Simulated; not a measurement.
# BiPb, HSE06: a self-consistent calculation at fixed positions

Program: an electronic-structure code (development build), plane waves with its own PAW datasets. The cell is a known structure type with other elements put in, then strained and with its atoms displaced. It was generated, and needn't be a real material.

## Input

Lengths are in Å, energies in eV and positions fractional. Keys for the starting density, mixing and convergence are left out.

```yaml
crystal:
  lattice:
    - [4.007385, 0.029144, -0.026504]
    - [0.029144, 3.922671, -0.035038]
    - [-0.026504, -0.035038, 4.037912]
  atoms:
    - { symbol: Bi, position: [0.513203, 0.535048, 0.50383] }
    - { symbol: Pb, position: [0.934504, 0.987179, 0.067617] }
kpoints:
  mp_grid: { grid: [3, 4, 3], shift: [0, 0, 0] }
magnetization:
  spin_polarized: false
scf:
  occupations: { method: gaussian, width: 0.2027 }
hamiltonian:
  pseudopotentials: { kind: paw }
  xc: hse06
basis:
  ecutwfc: 420
```

## Result

The hybrid ran on the mesh above. Its free energy and density were then corrected to a 5×5×5 mesh, by adding the change that a PBE run showed between the two meshes.

- Free energy: -24310.0180 eV per cell, -12155.0090 eV per atom (its zero depends on the PAW datasets)
- Valence electrons: 29
- k-points at the start of the run: 19
- Spin: not polarised

Electrons near each atom are the smooth valence density's integral over a sphere (radii in Å: Bi 1.40, Pb 1.40). The spheres may overlap, only waves up to 11 Å⁻¹ are summed, and the values aren't ionic charges.

| Atom | Electrons |
|---|---|
| Bi 1 | 12.77 |
| Pb 2 | 11.95 |

Long-wave Fourier components of the smooth valence density, as its integral over the cell times exp(-iG·r), in electrons:

| h k l | d, Å | Re | Im |
|---|---|---|---|
| 0 0 1 | 4.037 | -1.48 | -3.69 |
| 1 0 0 | 4.007 | -1.39 | 4.66 |
| 0 1 0 | 3.922 | -0.41 | 2.94 |
| 1 0 -1 | 2.863 | 12.2 | 4.81 |
| 0 1 -1 | 2.838 | 13.4 | 1.95 |
| 1 0 1 | 2.826 | 14.3 | -0.88 |
| 1 1 0 | 2.823 | 13.1 | 1.10 |
| 0 1 1 | 2.789 | 13.5 | -4.07 |
| 1 -1 0 | 2.783 | 13.7 | 3.22 |
| 1 1 -1 | 2.338 | -2.09 | 5.86 |
| 1 -1 1 | 2.295 | -0.17 | -1.12 |
| 1 1 1 | 2.290 | 0.10 | 2.11 |
| 1 -1 -1 | 2.288 | -1.53 | 2.73 |
| 0 0 2 | 2.019 | 7.29 | -3.47 |

This state isn't known to be the ground state.
